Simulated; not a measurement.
# Nb2O4H6, PBE: a self-consistent calculation at fixed positions

Program: an electronic-structure code (development build), plane waves with its own PAW datasets. The cell is a known structure type with other elements put in, then strained and with its atoms displaced. It was generated, and needn't be a real material.

## Input

Lengths are in Å, energies in eV and positions fractional. Keys for the starting density, mixing and convergence are left out.

```yaml
crystal:
  lattice:
    - [-0.070935, 3.740964, -0.013085]
    - [3.871827, -0.070935, -0.129507]
    - [2.129036, 1.858111, -6.52176]
  atoms:
    - { symbol: Nb, position: [0.876904, 0.11917, 0.750819] }
    - { symbol: Nb, position: [0.130792, 0.869627, 0.248939] }
    - { symbol: O, position: [0.716805, 0.458533, 0.085502] }
    - { symbol: O, position: [0.455244, 0.70435, 0.588832] }
    - { symbol: O, position: [0.290832, 0.54206, 0.91466] }
    - { symbol: O, position: [0.546529, 0.293143, 0.411182] }
    - { symbol: H, position: [0.620023, 0.37086, 0.251521] }
    - { symbol: H, position: [0.377994, 0.628316, 0.752121] }
    - { symbol: H, position: [0.495973, 0.496173, 0.003541] }
    - { symbol: H, position: [0.493318, 0.999807, 0.502057] }
    - { symbol: H, position: [0.999878, 0.505032, 0.999378] }
    - { symbol: H, position: [0.49866, 0.502663, 0.501864] }
kpoints:
  mp_grid: { grid: [5, 5, 3], shift: [0.0, 0.5, 0.5] }
magnetization:
  spin_polarized: false
scf:
  occupations: { method: fermi_dirac }
  lower_state_search: "off"
hamiltonian:
  pseudopotentials: { kind: paw }
  xc: pbe
basis:
  ecutwfc: 420
```

## Result

- Free energy: -11455.3456 eV per cell, -954.6121 eV per atom (its zero depends on the PAW datasets)
- Energy extrapolated to zero smearing: -11455.1878 eV per cell
- Valence electrons: 56
- k-points at the start of the run: 38
- Spin: not polarised

Electrons near each atom are the smooth valence density's integral over a sphere (radii in Å: Nb 1.40, O 0.95, H 0.66). The spheres may overlap, only waves up to 11 Å⁻¹ are summed, and the values aren't ionic charges.

| Atom | Electrons |
|---|---|
| Nb 1 | 10.96 |
| Nb 2 | 10.96 |
| O 3 | 6.11 |
| O 4 | 6.07 |
| O 5 | 6.12 |
| O 6 | 6.06 |
| H 7 | 1.30 |
| H 8 | 1.30 |
| H 9 | 1.10 |
| H 10 | 1.15 |
| H 11 | 1.25 |
| H 12 | 0.96 |

Long-wave Fourier components of the smooth valence density, as its integral over the cell times exp(-iG·r), in electrons:

| h k l | d, Å | Re | Im |
|---|---|---|---|
| 0 0 1 | 6.439 | 0.29 | 0.00 |
| 0 1 1 | 3.772 | -2.71 | 0.44 |
| 0 1 0 | 3.632 | -2.84 | 0.41 |
| 1 0 1 | 3.599 | 3.05 | 0.15 |
| 1 0 0 | 3.582 | -2.60 | -0.21 |
| 0 0 2 | 3.220 | -4.67 | -0.04 |
| 0 1 2 | 2.975 | -9.07 | -0.26 |
| 1 0 2 | 2.832 | -8.42 | 0.07 |
| 1 0 -1 | 2.807 | 8.85 | -0.11 |
| 0 1 -1 | 2.778 | -8.48 | -0.25 |
| 1 -1 0 | 2.739 | -0.47 | -0.01 |
| 1 1 1 | 2.637 | -0.44 | 0.05 |
| 1 -1 -1 | 2.559 | 20.2 | -0.80 |
| 1 1 2 | 2.488 | -20.1 | -0.03 |

This state isn't known to be the ground state.
